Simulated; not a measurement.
# Pb2Br2O2H2, a composed functional: a self-consistent calculation at fixed positions

Program: an electronic-structure code (development build), plane waves with its own PAW datasets. The cell is a known structure type with other elements put in, at an estimated volume. It was generated, and needn't be a real material.

## Input

Lengths are in Å, energies in eV and positions fractional. Keys for the starting density, mixing and convergence are left out.

```yaml
crystal:
  lattice:
    - [0.0, 4.091759, 0.0]
    - [5.548797, -2.04588, 0.0]
    - [-2.167243, 2.04588, -6.568509]
  atoms:
    - { symbol: Pb, position: [0.1719, 0.103, 0.7592] }
    - { symbol: Pb, position: [0.8281, 0.897, 0.2408] }
    - { symbol: Br, position: [0.4332, 0.6754, 0.809] }
    - { symbol: Br, position: [0.5668, 0.3246, 0.191] }
    - { symbol: O, position: [0.198, 0.805, 0.409] }
    - { symbol: O, position: [0.802, 0.195, 0.591] }
    - { symbol: H, position: [0.108, 0.626, 0.41] }
    - { symbol: H, position: [0.892, 0.374, 0.59] }
kpoints:
  mp_grid: { grid: [5, 4, 3], shift: [0.0, 0.5, 0.5] }
magnetization:
  spin_polarized: false
scf:
  occupations: { method: fermi_dirac }
  lower_state_search: "off"
hamiltonian:
  pseudopotentials: { kind: paw }
  xc: { exchange: b88, correlation: lda }
basis:
  ecutwfc: 420
```

## Result

- Free energy: -30953.0485 eV per cell, -3869.1311 eV per atom (its zero depends on the PAW datasets)
- Energy extrapolated to zero smearing: -30953.0485 eV per cell
- Valence electrons: 56
- k-points at the start of the run: 30
- Spin: not polarised

Electrons near each atom are the smooth valence density's integral over a sphere (radii in Å: Pb 1.40, Br 1.40, O 0.95, H 0.66). The spheres may overlap, only waves up to 11 Å⁻¹ are summed, and the values aren't ionic charges.

| Atom | Electrons |
|---|---|
| Pb 1 | 11.82 |
| Pb 2 | 11.82 |
| Br 3 | 6.13 |
| Br 4 | 6.13 |
| O 5 | 5.81 |
| O 6 | 5.81 |
| H 7 | 0.99 |
| H 8 | 0.99 |

Long-wave Fourier components of the smooth valence density, as the integral over the cell of the density times exp(-iG·r), in electrons:

| h k l | d, Å | Re | Im |
|---|---|---|---|
| 0 0 1 | 6.569 | -5.35 | 0.00 |
| 0 1 0 | 5.269 | 15.3 | 0.00 |
| 0 1 -1 | 4.933 | -13.3 | 0.00 |
| 1 0 0 | 3.780 | 5.31 | 0.00 |
| 1 -1 1 | 3.780 | 5.31 | 0.00 |
| 0 1 1 | 3.597 | 7.10 | 0.00 |
| 1 0 1 | 3.557 | 7.18 | 0.00 |
| 1 -1 0 | 3.557 | 7.18 | 0.00 |
| 0 1 -2 | 3.288 | 2.29 | 0.00 |
| 0 0 2 | 3.284 | -16.7 | 0.00 |
| 1 0 -1 | 3.053 | -15.3 | 0.00 |
| 1 -1 2 | 3.053 | -15.3 | 0.00 |
| 0 2 -1 | 2.763 | -14.5 | 0.00 |
| 1 -2 1 | 2.742 | 10.2 | 0.00 |

This state isn't known to be the ground state.
